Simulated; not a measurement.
# O8P2Cl2Ge4, r2SCAN: a self-consistent calculation at fixed positions

Program: an electronic-structure code (development build), plane waves with its own PAW datasets. The cell is a known structure type with other elements put in, at an estimated volume. It was generated, and needn't be a real material.

## Input

Lengths are in Å, energies in eV and positions fractional. Keys for the starting density, mixing and convergence are left out.

```yaml
crystal:
  lattice:
    - [-12.883407, 0.0, 0.0]
    - [0.0, 0.0, 4.516816]
    - [0.0, 4.132315, 2.258408]
  atoms:
    - { symbol: O, position: [0.838, 0.296, 0.6] }
    - { symbol: O, position: [0.162, 0.896, 0.4] }
    - { symbol: O, position: [0.662, 0.296, 0.6] }
    - { symbol: O, position: [0.338, 0.896, 0.4] }
    - { symbol: O, position: [0.75, 0.945, 0.074] }
    - { symbol: O, position: [0.25, 0.019, 0.926] }
    - { symbol: P, position: [0.75, 0.043, 0.73] }
    - { symbol: P, position: [0.25, 0.773, 0.27] }
    - { symbol: Cl, position: [0.0, 0.5, 0.0] }
    - { symbol: Cl, position: [0.5, 0.5, 0.0] }
    - { symbol: O, position: [0.75, 0.767, 0.652] }
    - { symbol: O, position: [0.25, 0.419, 0.348] }
    - { symbol: Ge, position: [0.8864, 0.8089, 0.3822] }
    - { symbol: Ge, position: [0.1136, 0.1911, 0.6178] }
    - { symbol: Ge, position: [0.6136, 0.8089, 0.3822] }
    - { symbol: Ge, position: [0.3864, 0.1911, 0.6178] }
kpoints:
  mp_grid: { grid: [2, 5, 4], shift: [0.5, 0.5, 0.5] }
magnetization:
  spin_polarized: false
scf:
  occupations: { method: gaussian, width: 0.1975 }
  lower_state_search: "off"
hamiltonian:
  pseudopotentials: { kind: paw }
  xc: r2scan
basis:
  ecutwfc: 500
```

## Result

- Free energy: -25446.7916 eV per cell, -1590.4245 eV per atom (its zero depends on the PAW datasets)
- Energy extrapolated to zero smearing: -25446.7916 eV per cell
- Valence electrons: 128
- k-points at the start of the run: 10
- Spin: not polarised

Electrons near each atom are the smooth valence density's integral over a sphere (radii in Å: O 0.95, P 1.39, Cl 1.28, Ge 1.40). The spheres may overlap, only waves up to 11 Å⁻¹ are summed, and the values aren't ionic charges.

| Atom | Electrons |
|---|---|
| O 1 | 5.95 |
| O 2 | 5.95 |
| O 3 | 5.95 |
| O 4 | 5.95 |
| O 5 | 6.03 |
| O 6 | 6.03 |
| P 7 | 10.94 |
| P 8 | 10.94 |
| Cl 9 | 6.19 |
| Cl 10 | 6.19 |
| O 11 | 6.04 |
| O 12 | 6.04 |
| Ge 13 | 12.46 |
| Ge 14 | 12.46 |
| Ge 15 | 12.46 |
| Ge 16 | 12.46 |

Long-wave Fourier components of the smooth valence density, as its integral over the cell times exp(-iG·r), in electrons:

| h k l | d, Å | Re | Im |
|---|---|---|---|
| 2 0 0 | 6.442 | -20.9 | 0.00 |
| 0 0 1 | 4.132 | -36.8 | 0.00 |
| 0 1 0 | 3.963 | 20.1 | 1.67 |
| 0 1 1 | 3.963 | 20.1 | 1.67 |
| 1 0 1 | 3.935 | 0.18 | 0.00 |
| 1 0 -1 | 3.935 | -0.18 | 0.00 |
| 1 1 0 | 3.788 | -19.0 | -2.83 |
| 1 1 1 | 3.788 | 19.0 | 2.83 |
| 1 -1 0 | 3.788 | 19.0 | -2.83 |
| 1 -1 -1 | 3.788 | -19.0 | 2.83 |
| 2 0 1 | 3.478 | 8.51 | 0.00 |
| 2 0 -1 | 3.478 | 8.51 | 0.00 |
| 2 1 0 | 3.376 | -15.9 | -3.32 |
| 2 1 1 | 3.376 | -15.9 | -3.32 |

This state isn't known to be the ground state.
